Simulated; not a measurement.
# AgRu, a composed functional: a self-consistent calculation at fixed positions

Program: an electronic-structure code (development build), plane waves with its own PAW datasets. The cell is a known structure type with other elements put in, at an estimated volume. It was generated, and needn't be a real material.

## Input

Lengths are in Å, energies in eV and positions fractional. Keys for the starting density, mixing and convergence are left out.

```yaml
crystal:
  lattice:
    - [0.0, 2.3891164, 2.3891164]
    - [2.3891164, 0.0, 2.3891164]
    - [2.3891164, 2.3891164, 0.0]
  atoms:
    - { symbol: Ag, position: [0.0, 0.0, 0.0] }
    - { symbol: Ru, position: [0.5, 0.5, 0.5] }
kpoints:
  mp_grid: { grid: [6, 6, 6], shift: [0.0, 0.0, 0.0] }
magnetization:
  spin_polarized: false
scf:
  occupations: { method: fermi_dirac }
  lower_state_search: "off"
hamiltonian:
  pseudopotentials: { kind: paw }
  xc:
    exchange: { pbe: { weight: 1.0, kappa: 0.644, mu: 0.1309 } }
    correlation: pbesol
basis:
  ecutwfc: 420
```

## Result

- Free energy: -13343.1318 eV per cell, -6671.5659 eV per atom (its zero depends on the PAW datasets)
- Energy extrapolated to zero smearing: -13343.0685 eV per cell
- Valence electrons: 35
- k-points at the start of the run: 16
- Spin: not polarised

Electrons near each atom are the smooth valence density's integral over a sphere (radii in Å: Ag 1.40, Ru 1.40). The spheres may overlap, only waves up to 11 Å⁻¹ are summed, and the values aren't ionic charges.

| Atom | Electrons |
|---|---|
| Ag 1 | 19.04 |
| Ru 2 | 15.69 |

Long-wave Fourier components of the smooth valence density, as its integral over the cell times exp(-iG·r), in electrons:

| h k l | d, Å | Re | Im |
|---|---|---|---|
| 0 0 1 | 2.759 | 2.84 | 0.00 |
| 0 1 0 | 2.759 | 2.84 | 0.00 |
| 1 0 0 | 2.759 | 2.84 | 0.00 |
| 1 1 1 | 2.759 | 2.84 | 0.00 |
| 0 1 1 | 2.389 | 17.8 | 0.00 |
| 1 0 1 | 2.389 | 17.8 | 0.00 |
| 1 1 0 | 2.389 | 17.8 | 0.00 |
| 0 1 -1 | 1.689 | 10.6 | 0.00 |
| 1 0 -1 | 1.689 | 10.6 | 0.00 |
| 1 1 2 | 1.689 | 10.6 | 0.00 |
| 1 2 1 | 1.689 | 10.6 | 0.00 |
| 1 -1 0 | 1.689 | 10.6 | 0.00 |
| 2 1 1 | 1.689 | 10.6 | 0.00 |
| 0 1 2 | 1.441 | 1.78 | 0.00 |

This state isn't known to be the ground state.
